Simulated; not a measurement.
# Ti2Cd2Sn2As2Na2, PBE: a self-consistent calculation at fixed positions

Program: an electronic-structure code (development build), plane waves with its own PAW datasets. The cell is a stack of two films. It was generated, and needn't be a real material.

## Input

Lengths are in Å, energies in eV and positions fractional. Keys for the starting density, mixing and convergence are left out.

```yaml
crystal:
  lattice:
    - [3.534532, 0.008138, 0.037463]
    - [-0.024912, -10.583899, -0.133736]
    - [0.078065, 0.091042, 7.3532]
  atoms:
    - { symbol: Ti, position: [0.808108, 0.768801, 0.243758] }
    - { symbol: Ti, position: [0.329902, 0.616967, 0.038254] }
    - { symbol: Cd, position: [0.827074, 0.344695, 0.114218] }
    - { symbol: Cd, position: [0.340744, 0.055168, 0.170383] }
    - { symbol: Sn, position: [0.869382, 0.740738, 0.632377] }
    - { symbol: Sn, position: [0.887931, 0.249818, 0.630666] }
    - { symbol: As, position: [0.40068, 0.865494, 0.430368] }
    - { symbol: As, position: [0.398267, 0.363757, 0.838584] }
    - { symbol: Na, position: [0.375472, 0.02896, 0.836898] }
    - { symbol: Na, position: [0.397523, 0.536173, 0.421729] }
kpoints:
  mp_grid: { grid: [5, 2, 3], shift: [0.5, 0.5, 0.5] }
magnetization:
  spin_polarized: false
scf:
  occupations: { method: fermi_dirac }
  lower_state_search: "off"
hamiltonian:
  pseudopotentials: { kind: paw }
  xc: pbe
basis:
  ecutwfc: 420
```

## Result

- Free energy: -46238.1104 eV per cell, -4623.8110 eV per atom (its zero depends on the PAW datasets)
- Energy extrapolated to zero smearing: -46237.9718 eV per cell
- Valence electrons: 140
- k-points at the start of the run: 15
- Spin: not polarised

Electrons near each atom are the smooth valence density's integral over a sphere (radii in Å: Ti 1.40, Cd 1.40, Sn 1.40, As 1.40, Na 1.40). The spheres may overlap, only waves up to 11 Å⁻¹ are summed, and the values aren't ionic charges.

| Atom | Electrons |
|---|---|
| Ti 1 | 11.03 |
| Ti 2 | 10.51 |
| Cd 3 | 18.69 |
| Cd 4 | 18.66 |
| Sn 5 | 12.24 |
| Sn 6 | 12.23 |
| As 7 | 14.36 |
| As 8 | 14.14 |
| Na 9 | 8.34 |
| Na 10 | 8.31 |

Long-wave Fourier components of the smooth valence density, as its integral over the cell times exp(-iG·r), in electrons:

| h k l | d, Å | Re | Im |
|---|---|---|---|
| 0 1 0 | 10.581 | -0.38 | -3.23 |
| 0 0 1 | 7.350 | 8.49 | -14.4 |
| 0 1 -1 | 6.109 | -19.9 | -14.9 |
| 0 1 1 | 5.967 | 3.79 | -32.3 |
| 0 2 0 | 5.291 | -13.6 | 15.5 |
| 0 2 -1 | 4.346 | 17.0 | 7.08 |
| 0 2 1 | 4.244 | 11.2 | -16.0 |
| 0 0 2 | 3.675 | -5.78 | -20.0 |
| 1 0 0 | 3.534 | -17.3 | -8.28 |
| 0 3 0 | 3.527 | 26.3 | -15.9 |
| 0 1 -2 | 3.499 | -1.35 | 8.73 |
| 0 1 2 | 3.445 | -25.7 | 7.23 |
| 1 -1 0 | 3.356 | -10.8 | -10.0 |
| 1 1 0 | 3.348 | -5.04 | -17.6 |

This state isn't known to be the ground state.
